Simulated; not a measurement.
# Co2Sc6C8, a composed functional: a self-consistent calculation at fixed positions

Program: an electronic-structure code (development build), plane waves with its own PAW datasets. The cell is a slab in vacuum. It was generated, and needn't be a real material.

## Input

Lengths are in Å, energies in eV and positions fractional. Keys for the starting density, mixing and convergence are left out.

```yaml
crystal:
  lattice:
    - [6.710148, 0.0, 0.0]
    - [-0.873235, 3.265808, 0.0]
    - [0.0, 0.0, 24.41349644]
  atoms:
    - { symbol: Co, position: [0.083464, 0.532468, 0.38943199] }
    - { symbol: Co, position: [0.306865, 0.648876, 0.55829465] }
    - { symbol: Sc, position: [0.179644, 0.065023, 0.47451415] }
    - { symbol: Sc, position: [0.436858, 0.213509, 0.64730933] }
    - { symbol: Sc, position: [0.740432, 0.823332, 0.4183546] }
    - { symbol: Sc, position: [0.980697, 0.972201, 0.59034622] }
    - { symbol: Sc, position: [0.40435, 0.18524, 0.35406886] }
    - { symbol: Sc, position: [0.658965, 0.330385, 0.52795626] }
    - { symbol: C, position: [0.390352, 0.707425, 0.42235223] }
    - { symbol: C, position: [0.590321, 0.774428, 0.59820588] }
    - { symbol: C, position: [0.456045, 0.729238, 0.47971611] }
    - { symbol: C, position: [0.687292, 0.817874, 0.65183193] }
    - { symbol: C, position: [0.783319, 0.369727, 0.34816807] }
    - { symbol: C, position: [0.034809, 0.544896, 0.52345447] }
    - { symbol: C, position: [0.934554, 0.458343, 0.46410688] }
    - { symbol: C, position: [0.157635, 0.559531, 0.63670066] }
kpoints:
  mp_grid: { grid: [3, 6, 1], shift: [0.5, 0.5, 0.0] }
magnetization:
  spin_polarized: false
scf:
  occupations: { method: gaussian, width: 0.2134 }
  lower_state_search: "off"
hamiltonian:
  pseudopotentials: { kind: paw }
  xc: { exchange: r2scan, correlation: pbesol }
efield:
  axis: 3
  dipole_correction: true
  amplitude: 0.054
basis:
  ecutwfc: 500
```

## Result

- Free energy: -25153.7255 eV per cell, -1572.1078 eV per atom (its zero depends on the PAW datasets)
- Energy extrapolated to zero smearing: -25153.5832 eV per cell
- Valence electrons: 132
- k-points at the start of the run: 9
- Spin: not polarised

Electrons near each atom are the smooth valence density's integral over a sphere (radii in Å: Co 1.39, Sc 1.40, C 1.06). The spheres may overlap, only waves up to 11 Å⁻¹ are summed, and the values aren't ionic charges.

| Atom | Electrons |
|---|---|
| Co 1 | 16.79 |
| Co 2 | 17.18 |
| Sc 3 | 9.95 |
| Sc 4 | 9.62 |
| Sc 5 | 9.76 |
| Sc 6 | 9.74 |
| Sc 7 | 9.48 |
| Sc 8 | 9.67 |
| C 9 | 4.09 |
| C 10 | 4.14 |
| C 11 | 4.06 |
| C 12 | 3.85 |
| C 13 | 3.37 |
| C 14 | 4.07 |
| C 15 | 3.98 |
| C 16 | 3.53 |

Long-wave Fourier components of the smooth valence density, as its integral over the cell times exp(-iG·r), in electrons:

| h k l | d, Å | Re | Im |
|---|---|---|---|
| 0 0 1 | 24.413 | -108 | -1.40 |
| 0 0 2 | 12.207 | 50.8 | 1.69 |
| 0 0 3 | 8.138 | 3.93 | 0.10 |
| 1 0 0 | 6.482 | -1.23 | -18.4 |
| 1 0 1 | 6.265 | -0.23 | 7.38 |
| 1 0 -1 | 6.265 | -2.13 | 23.7 |
| 0 0 4 | 6.103 | -29.6 | -4.34 |
| 1 0 2 | 5.725 | 2.94 | 3.57 |
| 1 0 -2 | 5.725 | 7.57 | -20.4 |
| 1 0 3 | 5.070 | -0.65 | -9.57 |
| 1 0 -3 | 5.070 | -9.16 | 10.9 |
| 0 0 5 | 4.883 | 24.2 | 9.98 |
| 1 0 4 | 4.444 | -8.53 | 9.08 |
| 1 0 -4 | 4.444 | 4.26 | -1.12 |

This state isn't known to be the ground state.
